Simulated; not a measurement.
# NaH, r2SCAN: a self-consistent calculation at fixed positions

Program: an electronic-structure code (development build), plane waves with its own PAW datasets. The system is an isolated atom, molecule or cluster in a periodic box.

## Input

Lengths are in Å, energies in eV and positions fractional. Keys for the starting density, mixing and convergence are left out.

```yaml
crystal:
  lattice:
    - [13.000529, 0.0, 0.0]
    - [0.0, 10.60699, 0.0]
    - [0.0, 0.0, 12.961144]
  atoms:
    - { symbol: Na, position: [0.546397, 0.822779, 0.149375] }
    - { symbol: H, position: [0.66371, 0.691552, 0.263338] }
kpoints:
  mp_grid: { grid: [1, 1, 1], shift: [0.0, 0.0, 0.0] }
magnetization:
  spin_polarized: false
scf:
  occupations: { method: cold, width: 0.1074 }
  lower_state_search: "off"
hamiltonian:
  pseudopotentials: { kind: paw }
  xc: r2scan
basis:
  ecutwfc: 500
```

## Result

- Free energy: -1502.5420 eV per cell, -751.2710 eV per atom (its zero depends on the PAW datasets)
- Energy extrapolated to zero smearing: -1502.5420 eV per cell
- Valence electrons: 10
- k-points at the start of the run: 1
- Spin: not polarised

Electrons near each atom are the smooth valence density's integral over a sphere (radii in Å: Na 1.40, H 0.66). The spheres may overlap, only waves up to 11 Å⁻¹ are summed, and the values aren't ionic charges.

| Atom | Electrons |
|---|---|
| Na 1 | 8.10 |
| H 2 | 0.53 |

Long-wave Fourier components of the smooth valence density, as its integral over the cell times exp(-iG·r), in electrons:

| h k l | d, Å | Re | Im |
|---|---|---|---|
| 1 0 0 | 13.001 | -8.70 | 3.72 |
| 0 0 1 | 12.961 | 4.73 | -8.21 |
| 0 1 0 | 10.607 | 3.05 | 8.77 |
| 1 0 1 | 9.179 | -1.34 | 8.38 |
| 1 0 -1 | 9.179 | -7.65 | -5.74 |
| 1 1 0 | 8.219 | -6.35 | -7.02 |
| 1 -1 0 | 8.219 | 0.16 | 8.27 |
| 0 1 1 | 8.209 | 9.29 | 1.81 |
| 0 1 -1 | 8.209 | -5.12 | 6.53 |
| 1 1 1 | 6.941 | -8.89 | 1.84 |
| 1 1 -1 | 6.941 | 2.65 | -8.55 |
| 1 -1 1 | 6.941 | 5.85 | 4.23 |
| 1 -1 -1 | 6.941 | -7.45 | 4.90 |
| 2 0 0 | 6.500 | 5.98 | -5.59 |

This state isn't known to be the ground state.
